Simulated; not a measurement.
# Ti2HgSe3, r2SCAN with spin-orbit coupling: a self-consistent calculation at fixed positions

Program: an electronic-structure code (development build), plane waves with its own PAW datasets. The cell is a crystal's, with a point defect. It was generated, and needn't be a real material.

## Input

Lengths are in Å, energies in eV and positions fractional. Keys for the starting density, mixing and convergence are left out.

```yaml
crystal:
  lattice:
    - [-0.136361, 5.521269, -0.098431]
    - [5.504651, -0.136361, 0.084266]
    - [2.605375, 2.784463, -5.210938]
  atoms:
    - { symbol: Ti, position: [0.502681, 0.501346, 0.993097], spin: 1, spin_axis: [0.40349, 0.43122, -0.807] }
    - { symbol: Hg, position: [0.991922, 0.00175, 0.98534] }
    - { symbol: Ti, position: [0.737637, 0.22708, 0.514548], spin: -1, spin_axis: [0.40349, 0.43122, -0.807] }
    - { symbol: Se, position: [0.382613, 0.396826, 0.723303] }
    - { symbol: Se, position: [0.620319, 0.114182, 0.231898] }
    - { symbol: Se, position: [0.161522, 0.64168, 0.276873] }
kpoints:
  mp_grid: { grid: [4, 4, 4], shift: [0.0, 0.5, 0.0] }
magnetization:
  noncollinear: true
  spin_orbit: true
scf:
  occupations: { method: fermi_dirac }
hamiltonian:
  pseudopotentials: { kind: paw_fr }
  xc: r2scan
basis:
  ecutwfc: 500
```

## Result

- Free energy: -35235.6190 eV per cell, -5872.6032 eV per atom (its zero depends on the PAW datasets)
- Energy extrapolated to zero smearing: -35235.5546 eV per cell
- Valence electrons: 92
- k-points at the start of the run: 64
- Spin: spinor wavefunctions
- Total spin moment of the cell: about (-0.9, -0.9, 1.7) μB

Electrons near each atom are the smooth valence density's integral over a sphere (radii in Å: Ti 1.40, Hg 1.40, Se 1.40). The spheres may overlap, only waves up to 11 Å⁻¹ are summed, and the values aren't ionic charges. The spin moments are the program's own, under a smooth weight round each atom that overlaps its neighbours', so an atom can show some of a neighbour's spin and they needn't add up to the total.

| Atom | Electrons | Spin moment (x, y, z), μB |
|---|---|---|
| Ti 1 | 10.90 | -0.35, -0.38, 0.70 |
| Hg 2 | 18.85 | 0.02, 0.01, -0.03 |
| Ti 3 | 10.82 | -0.37, -0.39, 0.74 |
| Se 4 | 15.40 | 0.01, 0.01, -0.02 |
| Se 5 | 15.43 | 0.02, 0.02, -0.04 |
| Se 6 | 15.13 | 0.02, 0.02, -0.03 |

Long-wave Fourier components of the smooth valence density, as its integral over the cell times exp(-iG·r), in electrons:

| h k l | d, Å | Re | Im |
|---|---|---|---|
| 0 0 1 | 5.200 | 13.7 | -11.0 |
| 1 0 1 | 4.942 | 13.0 | -10.1 |
| 0 1 0 | 4.920 | -0.97 | -16.2 |
| 1 0 0 | 4.803 | -6.68 | -0.97 |
| 0 1 1 | 4.803 | 20.3 | -3.26 |
| 1 -1 0 | 3.991 | 2.40 | 4.54 |
| 1 1 1 | 3.802 | 25.2 | -2.01 |
| 1 -1 1 | 3.239 | 27.9 | 34.8 |
| 1 -1 -1 | 3.098 | 25.6 | -33.8 |
| 1 1 2 | 3.074 | 25.3 | -26.7 |
| 1 1 0 | 3.064 | 31.9 | 34.5 |
| 1 0 2 | 2.981 | 17.7 | 24.3 |
| 0 1 -1 | 2.972 | -0.64 | 14.7 |
| 0 1 2 | 2.894 | 4.68 | -1.57 |

This state isn't known to be the ground state.
